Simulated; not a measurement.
# Na4Sc4Se8, a composed functional: a self-consistent calculation at fixed positions

Program: an electronic-structure code (development build), plane waves with its own PAW datasets. The cell is a slab in vacuum. It was generated, and needn't be a real material.

## Input

Lengths are in Å, energies in eV and positions fractional. Keys for the starting density, mixing and convergence are left out.

```yaml
crystal:
  lattice:
    - [3.873471, 0.0, 0.0]
    - [-0.307354, -7.296233, 0.0]
    - [0.0, 0.0, 29.27533712]
  atoms:
    - { symbol: Na, position: [0.647736, 0.919362, 0.35669845] }
    - { symbol: Na, position: [0.10707, 0.752026, 0.4808216] }
    - { symbol: Na, position: [0.681991, 0.633164, 0.58360996] }
    - { symbol: Na, position: [0.237329, 0.443446, 0.69691421] }
    - { symbol: Sc, position: [0.111586, 0.403576, 0.3539375] }
    - { symbol: Sc, position: [0.6066, 0.240988, 0.46969333] }
    - { symbol: Sc, position: [0.215582, 0.131926, 0.57767365] }
    - { symbol: Sc, position: [0.745169, 0.940989, 0.70965322] }
    - { symbol: Se, position: [0.155466, 0.698673, 0.2916148] }
    - { symbol: Se, position: [0.630473, 0.558221, 0.40821361] }
    - { symbol: Se, position: [0.170787, 0.386814, 0.51897901] }
    - { symbol: Se, position: [0.633297, 0.291057, 0.63857294] }
    - { symbol: Se, position: [0.649161, 0.244395, 0.29034679] }
    - { symbol: Se, position: [0.146076, 0.087528, 0.41718974] }
    - { symbol: Se, position: [0.708902, 0.945385, 0.53337132] }
    - { symbol: Se, position: [0.187918, 0.804906, 0.64394868] }
kpoints:
  mp_grid: { grid: [5, 3, 1], shift: [0.5, 0.0, 0.0] }
magnetization:
  spin_polarized: false
scf:
  occupations: { method: fermi_dirac, width: 0.0173 }
  lower_state_search: "off"
hamiltonian:
  pseudopotentials: { kind: paw }
  xc: { exchange: { b88: 0.11, slater: 0.89 }, correlation: lda }
efield:
  axis: 3
  dipole_correction: true
  amplitude: 0.253
basis:
  ecutwfc: 420
```

## Result

- Free energy: -57470.5250 eV per cell, -3591.9078 eV per atom (its zero depends on the PAW datasets)
- Energy extrapolated to zero smearing: -57470.5185 eV per cell
- Valence electrons: 208
- k-points at the start of the run: 8
- Spin: not polarised

Electrons near each atom are the smooth valence density's integral over a sphere (radii in Å: Na 1.40, Sc 1.40, Se 1.40). The spheres may overlap, only waves up to 11 Å⁻¹ are summed, and the values aren't ionic charges.

| Atom | Electrons |
|---|---|
| Na 1 | 8.26 |
| Na 2 | 8.31 |
| Na 3 | 8.31 |
| Na 4 | 8.28 |
| Sc 5 | 9.35 |
| Sc 6 | 9.53 |
| Sc 7 | 9.53 |
| Sc 8 | 9.19 |
| Se 9 | 14.66 |
| Se 10 | 15.03 |
| Se 11 | 15.20 |
| Se 12 | 15.03 |
| Se 13 | 14.73 |
| Se 14 | 15.09 |
| Se 15 | 15.13 |
| Se 16 | 14.97 |

Long-wave Fourier components of the smooth valence density, as its integral over the cell times exp(-iG·r), in electrons:

| h k l | d, Å | Re | Im |
|---|---|---|---|
| 0 0 1 | 29.275 | -142 | -7.82 |
| 0 0 2 | 14.638 | 18.0 | 0.27 |
| 0 0 3 | 9.758 | 38.0 | 10.8 |
| 0 0 4 | 7.319 | -8.49 | -5.30 |
| 0 1 0 | 7.296 | 0.78 | -11.5 |
| 0 1 1 | 7.080 | -6.47 | 20.8 |
| 0 1 -1 | 7.080 | 1.63 | 0.72 |
| 0 1 2 | 6.530 | 9.19 | -16.8 |
| 0 1 -2 | 6.530 | 2.37 | -0.31 |
| 0 0 5 | 5.855 | -24.2 | -9.73 |
| 0 1 3 | 5.843 | -7.47 | 5.95 |
| 0 1 -3 | 5.843 | -6.33 | 4.70 |
| 0 1 4 | 5.167 | 3.80 | -2.56 |
| 0 1 -4 | 5.167 | 2.47 | -2.39 |

This state isn't known to be the ground state.
